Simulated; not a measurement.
# PbTiO3, r2SCAN: a self-consistent calculation at fixed positions

Program: an electronic-structure code (development build), plane waves with its own PAW datasets. The cell matches entry 2107528 of the Crystallography Open Database, at 1.036 times its volume per atom.

## Input

Lengths are in Å, energies in eV and positions fractional. Keys for the starting density, mixing and convergence are left out.

```yaml
crystal:
  lattice:
    - [3.99730437, 0.0, 0.0]
    - [0.0, 3.99730437, 0.0]
    - [0.0, 0.0, 4.06388732]
  atoms:
    - { symbol: Pb, position: [0.0, 0.0, 0.0] }
    - { symbol: Ti, position: [0.5, 0.5, 0.523] }
    - { symbol: O, position: [0.5, 0.5, 0.061] }
    - { symbol: O, position: [0.5, 0.0, 0.563] }
    - { symbol: O, position: [0.0, 0.5, 0.563] }
kpoints:
  mp_grid: { grid: [5, 5, 5], shift: [0.0, 0.0, 0.0] }
magnetization:
  spin_polarized: false
scf:
  occupations: { method: tetrahedron }
  lower_state_search: "off"
hamiltonian:
  pseudopotentials: { kind: paw }
  xc: r2scan
basis:
  ecutwfc: 500
```

## Result

- Free energy: -16135.7216 eV per cell, -3227.1443 eV per atom (its zero depends on the PAW datasets)
- Valence electrons: 44
- k-points at the start of the run: 18
- Spin: not polarised

Electrons near each atom are the smooth valence density's integral over a sphere (radii in Å: Pb 1.40, Ti 1.40, O 0.95). The spheres may overlap, only waves up to 11 Å⁻¹ are summed, and the values aren't ionic charges.

| Atom | Electrons |
|---|---|
| Pb 1 | 11.75 |
| Ti 2 | 11.61 |
| O 3 | 5.69 |
| O 4 | 5.70 |
| O 5 | 5.70 |

Long-wave Fourier components of the smooth valence density, as its integral over the cell times exp(-iG·r), in electrons:

| h k l | d, Å | Re | Im |
|---|---|---|---|
| 0 0 1 | 4.064 | -3.84 | 3.26 |
| 0 1 0 | 3.997 | -4.34 | 0.00 |
| 1 0 0 | 3.997 | -4.34 | 0.00 |
| 0 1 1 | 2.850 | 9.76 | 0.66 |
| 0 1 -1 | 2.850 | 9.76 | -0.66 |
| 1 0 1 | 2.850 | 9.76 | 0.66 |
| 1 0 -1 | 2.850 | 9.76 | -0.66 |
| 1 1 0 | 2.826 | 9.41 | 0.00 |
| 1 -1 0 | 2.826 | 9.41 | 0.00 |
| 1 1 1 | 2.320 | 10.0 | -3.41 |
| 1 1 -1 | 2.320 | 10.0 | 3.41 |
| 1 -1 1 | 2.320 | 10.0 | -3.41 |
| 1 -1 -1 | 2.320 | 10.0 | 3.41 |
| 0 0 2 | 2.032 | 15.7 | -8.00 |

This state isn't known to be the ground state.
